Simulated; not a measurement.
# V2As2, r2SCAN +U: a self-consistent calculation at fixed positions

Program: an electronic-structure code (development build), plane waves with its own PAW datasets. The cell is a known structure type with other elements put in, at an estimated volume. It was generated, and needn't be a real material.

## Input

Lengths are in Å, energies in eV and positions fractional. Keys for the starting density, mixing and convergence are left out.

```yaml
crystal:
  lattice:
    - [1.671492, 2.895108, 0.0]
    - [-1.671492, 2.895108, 0.0]
    - [0.0, 0.0, 6.538793]
  atoms:
    - { symbol: V, position: [0.0, 0.0, 0.0] }
    - { symbol: V, position: [0.0, 0.0, 0.5] }
    - { symbol: As, position: [0.33333, 0.33334, 0.25] }
    - { symbol: As, position: [0.66666, 0.66667, 0.75] }
kpoints:
  mp_grid: { grid: [6, 6, 3], shift: [0.0, 0.0, 0.5] }
magnetization:
  spin_polarized: false
scf:
  occupations: { method: fermi_dirac, width: 0.0233 }
  lower_state_search: "off"
hamiltonian:
  pseudopotentials: { kind: paw }
  xc: r2scan
  hubbard:
    projectors: all-electron-ortho-atomic
    sites: [{ species: V, l: d, u_eff: 1.44 }]
basis:
  ecutwfc: 500
```

## Result

- Free energy: -15561.9896 eV per cell, -3890.4974 eV per atom (its zero depends on the PAW datasets)
- Energy extrapolated to zero smearing: -15561.9884 eV per cell
- Valence electrons: 56
- k-points at the start of the run: 14
- Spin: not polarised

Electrons near each atom are the smooth valence density's integral over a sphere (radii in Å: V 1.40, As 1.40). The spheres may overlap, only waves up to 11 Å⁻¹ are summed, and the values aren't ionic charges.

| Atom | Electrons |
|---|---|
| V 1 | 12.26 |
| V 2 | 12.26 |
| As 3 | 14.45 |
| As 4 | 14.45 |

Eigenvalues of the Hubbard occupation matrices (for one spin):

- V 1 3d: 0.29 0.33 0.33 0.52 0.52
- V 2 3d: 0.29 0.33 0.33 0.52 0.52

Long-wave Fourier components of the smooth valence density, as the integral over the cell of the density times exp(-iG·r), in electrons:

| h k l | d, Å | Re | Im |
|---|---|---|---|
| 0 0 2 | 3.269 | -3.69 | 0.00 |
| 0 1 0 | 2.895 | 6.36 | 0.00 |
| 1 0 0 | 2.895 | 6.36 | 0.00 |
| 1 1 0 | 2.895 | 6.36 | 0.00 |
| 0 1 1 | 2.647 | -15.9 | 0.00 |
| 0 1 -1 | 2.647 | 15.9 | 0.00 |
| 1 0 1 | 2.647 | -15.9 | 0.00 |
| 1 0 -1 | 2.647 | 15.9 | 0.00 |
| 1 1 1 | 2.647 | 15.9 | 0.00 |
| 1 1 -1 | 2.647 | -15.9 | 0.00 |
| 0 1 2 | 2.167 | 20.1 | 0.00 |
| 0 1 -2 | 2.167 | 20.1 | 0.00 |
| 1 0 2 | 2.167 | 20.1 | 0.00 |
| 1 0 -2 | 2.167 | 20.1 | 0.00 |

This state isn't known to be the ground state.
